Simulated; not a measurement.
# PH2F, a composed functional: a self-consistent calculation at fixed positions

Program: an electronic-structure code (development build), plane waves with its own PAW datasets. The system is an isolated atom, molecule or cluster in a periodic box.

## Input

Lengths are in Å, energies in eV and positions fractional. Keys for the starting density, mixing and convergence are left out.

```yaml
crystal:
  lattice:
    - [9.522505, 0.0, 0.0]
    - [0.0, 10.305326, 0.0]
    - [0.0, 0.0, 9.884615]
  atoms:
    - { symbol: P, position: [0.536852538, 0.511345439, 0.460222367], spin: 0.5 }
    - { symbol: H, position: [0.432754981, 0.6025588, 0.506729004] }
    - { symbol: H, position: [0.571548492, 0.464132347, 0.583834199] }
    - { symbol: F, position: [0.428451508, 0.3974412, 0.416165801], spin: 0.5 }
kpoints:
  mp_grid: { grid: [1, 1, 1], shift: [0, 0, 0] }
magnetization:
  spin_polarized: true
scf:
  occupations: { method: gaussian, width: 0.0428 }
hamiltonian:
  pseudopotentials: { kind: paw }
  xc:
    exchange: pbe
    correlation: pbe
    exx: { coeff: 0.391, omega: 0.219 }
basis:
  ecutwfc: 420
total_charge: 1
```

## Result

- Free energy: -1587.9756 eV per cell, -396.9939 eV per atom (its zero depends on the PAW datasets)
- Valence electrons: 13
- k-points at the start of the run: 1
- Spin: collinear
- Total spin moment of the cell: about 1.0 μB

Electrons near each atom are the smooth valence density's integral over a sphere (radii in Å: P 1.39, H 0.66, F 0.96). The spheres may overlap, only waves up to 11 Å⁻¹ are summed, and the values aren't ionic charges. The spin moments are the program's own, from other spheres that don't overlap.

| Atom | Electrons | Spin moment, μB |
|---|---|---|
| P 1 | 5.44 | 0.08 |
| H 2 | 0.68 | 0.06 |
| H 3 | 0.76 | 0.05 |
| F 4 | 6.75 | 0.11 |

Long-wave Fourier components of the smooth valence density, as its integral over the cell times exp(-iG·r), in electrons:

| h k l | d, Å | Re | Im |
|---|---|---|---|
| 0 1 0 | 10.305 | -10.9 | -3.58 |
| 0 0 1 | 9.885 | -11.3 | -3.93 |
| 1 0 0 | 9.523 | -11.5 | -2.14 |
| 0 1 1 | 7.134 | 7.56 | 6.06 |
| 0 1 -1 | 7.134 | 11.4 | -0.18 |
| 1 1 0 | 6.994 | 8.06 | 4.61 |
| 1 -1 0 | 6.994 | 11.1 | -1.63 |
| 1 0 1 | 6.858 | 8.48 | 5.25 |
| 1 0 -1 | 6.858 | 11.4 | -1.66 |
| 1 1 1 | 5.709 | -4.26 | -5.63 |
| 1 1 -1 | 5.709 | -9.89 | -1.98 |
| 1 -1 1 | 5.709 | -10.1 | -2.34 |
| 1 -1 -1 | 5.709 | -9.09 | 4.97 |
| 0 2 0 | 5.153 | 5.76 | 5.36 |

This state isn't known to be the ground state.
